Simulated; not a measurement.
# Se4Cu2Al2, a composed functional: a self-consistent calculation at fixed positions

Program: an electronic-structure code (development build), plane waves with its own PAW datasets. The cell is strained, with displaced atoms. It was generated, and needn't be a real material.

## Input

Lengths are in Å, energies in eV and positions fractional. Keys for the starting density, mixing and convergence are left out.

```yaml
crystal:
  lattice:
    - [-0.057686, 5.84165, 0.037169]
    - [5.564787, -0.057686, -0.160242]
    - [2.909343, 2.855845, -5.36139]
  atoms:
    - { symbol: Se, position: [0.366421, 0.433984, 0.743112] }
    - { symbol: Se, position: [0.60972, 0.109969, 0.247797] }
    - { symbol: Se, position: [0.852185, 0.887578, 0.737111] }
    - { symbol: Se, position: [0.14155, 0.635821, 0.224161] }
    - { symbol: Cu, position: [0.007681, 0.000519, 0.011234] }
    - { symbol: Cu, position: [0.744071, 0.258822, 0.493403] }
    - { symbol: Al, position: [0.492374, 0.501355, 0.982146] }
    - { symbol: Al, position: [0.236994, 0.752174, 0.513077] }
kpoints:
  mp_grid: { grid: [2, 2, 2], shift: [0, 0, 0] }
magnetization:
  spin_polarized: false
scf:
  occupations: { method: fermi_dirac, width: 0.0399 }
hamiltonian:
  pseudopotentials: { kind: paw }
  xc:
    exchange: pbe
    correlation: pbe
    exx: { coeff: 0.173, omega: 0.279 }
basis:
  ecutwfc: 420
```

## Result

The hybrid ran on the mesh above. Its free energy and density were then corrected to a 4×4×4 mesh, by adding the change that a PBE run showed between the two meshes.

- Free energy: -36209.3641 eV per cell, -4526.1705 eV per atom (its zero depends on the PAW datasets)
- Valence electrons: 108
- k-points at the start of the run: 8
- Spin: not polarised

Electrons near each atom are the smooth valence density's integral over a sphere (radii in Å: Se 1.40, Cu 1.40, Al 1.40). The spheres may overlap, only waves up to 11 Å⁻¹ are summed, and the values aren't ionic charges.

| Atom | Electrons |
|---|---|
| Se 1 | 15.44 |
| Se 2 | 15.23 |
| Se 3 | 15.26 |
| Se 4 | 15.26 |
| Cu 5 | 18.56 |
| Cu 6 | 18.57 |
| Al 7 | 2.47 |
| Al 8 | 2.43 |

Long-wave Fourier components of the smooth valence density, as the integral over the cell of the density times exp(-iG·r), in electrons:

| h k l | d, Å | Re | Im |
|---|---|---|---|
| 0 0 1 | 5.293 | 0.69 | -1.52 |
| 1 0 0 | 5.141 | 12.1 | 13.5 |
| 1 0 1 | 5.087 | 15.2 | -18.8 |
| 0 1 1 | 5.042 | 12.1 | 11.4 |
| 0 1 0 | 4.807 | 14.0 | -10.5 |
| 1 -1 0 | 4.066 | -1.38 | 6.28 |
| 1 1 1 | 3.987 | 0.20 | 1.88 |
| 1 -1 -1 | 3.307 | 35.3 | -44.0 |
| 1 1 2 | 3.236 | 35.2 | -46.6 |
| 1 -1 1 | 3.148 | 20.7 | 43.6 |
| 1 1 0 | 3.135 | 33.4 | 42.9 |
| 0 1 2 | 3.060 | 18.1 | -18.4 |
| 1 0 -1 | 3.037 | 16.9 | -16.4 |
| 1 0 2 | 3.004 | 13.1 | 9.43 |

This state isn't known to be the ground state.
